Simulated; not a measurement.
# Ga6Ni2Ba2, a composed functional: a self-consistent calculation at fixed positions

Program: an electronic-structure code (development build), plane waves with its own PAW datasets. The cell is a known structure type with other elements put in, at an estimated volume. It was generated, and needn't be a real material.

## Input

Lengths are in Å, energies in eV and positions fractional. Keys for the starting density, mixing and convergence are left out.

```yaml
crystal:
  lattice:
    - [3.231858, 5.597738, 0.0]
    - [-3.231858, 5.597738, 0.0]
    - [0.0, 0.0, 5.4412]
  atoms:
    - { symbol: Ga, position: [0.2964, 0.8518, 0.5] }
    - { symbol: Ga, position: [0.8518, 0.8518, 0.5] }
    - { symbol: Ga, position: [0.8518, 0.2964, 0.5] }
    - { symbol: Ni, position: [0.0, 0.0, 0.25594] }
    - { symbol: Ni, position: [0.0, 0.0, 0.74406] }
    - { symbol: Ba, position: [0.3333, 0.3334, 0.5] }
    - { symbol: Ba, position: [0.6667, 0.6666, 0.0] }
    - { symbol: Ga, position: [0.7036, 0.1482, 0.0] }
    - { symbol: Ga, position: [0.1482, 0.1482, 0.0] }
    - { symbol: Ga, position: [0.1482, 0.7036, 0.0] }
kpoints:
  mp_grid: { grid: [2, 2, 2], shift: [0, 0, 0] }
magnetization:
  spin_polarized: false
scf:
  occupations: { method: gaussian, width: 0.0223 }
hamiltonian:
  pseudopotentials: { kind: paw }
  xc:
    exchange: pbe
    correlation: pbe
    exx: { coeff: 0.266, omega: 0.322 }
basis:
  ecutwfc: 420
```

## Result

The hybrid ran on the mesh above. Its free energy and density were then corrected to a 3×3×4 mesh, by adding the change that a PBE run showed between the two meshes.

- Free energy: -46284.8053 eV per cell, -4628.4805 eV per atom (its zero depends on the PAW datasets)
- Valence electrons: 134
- k-points at the start of the run: 6
- Spin: not polarised

Electrons near each atom are the smooth valence density's integral over a sphere (radii in Å: Ga 1.40, Ni 1.38, Ba 1.40). The spheres may overlap, only waves up to 11 Å⁻¹ are summed, and the values aren't ionic charges.

| Atom | Electrons |
|---|---|
| Ga 1 | 12.44 |
| Ga 2 | 12.44 |
| Ga 3 | 12.43 |
| Ni 4 | 19.01 |
| Ni 5 | 19.01 |
| Ba 6 | 7.47 |
| Ba 7 | 7.47 |
| Ga 8 | 12.35 |
| Ga 9 | 12.35 |
| Ga 10 | 12.35 |

Long-wave Fourier components of the smooth valence density, as its integral over the cell times exp(-iG·r), in electrons:

| h k l | d, Å | Re | Im |
|---|---|---|---|
| 0 1 0 | 5.598 | 46.8 | 0.00 |
| 1 0 0 | 5.598 | 46.8 | 0.00 |
| 1 1 0 | 5.598 | 46.8 | 0.00 |
| 0 0 1 | 5.441 | -1.22 | 0.00 |
| 0 1 1 | 3.902 | -1.15 | -4.62 |
| 0 1 -1 | 3.902 | -1.15 | -4.62 |
| 1 0 1 | 3.902 | -1.15 | -4.62 |
| 1 0 -1 | 3.902 | -1.15 | -4.62 |
| 1 1 1 | 3.902 | -1.15 | 4.62 |
| 1 1 -1 | 3.902 | -1.15 | 4.62 |
| 1 2 0 | 3.232 | 19.6 | 0.00 |
| 1 -1 0 | 3.232 | 19.6 | 0.00 |
| 2 1 0 | 3.232 | 19.6 | 0.00 |
| 0 2 0 | 2.799 | -1.00 | 0.00 |

This state isn't known to be the ground state.
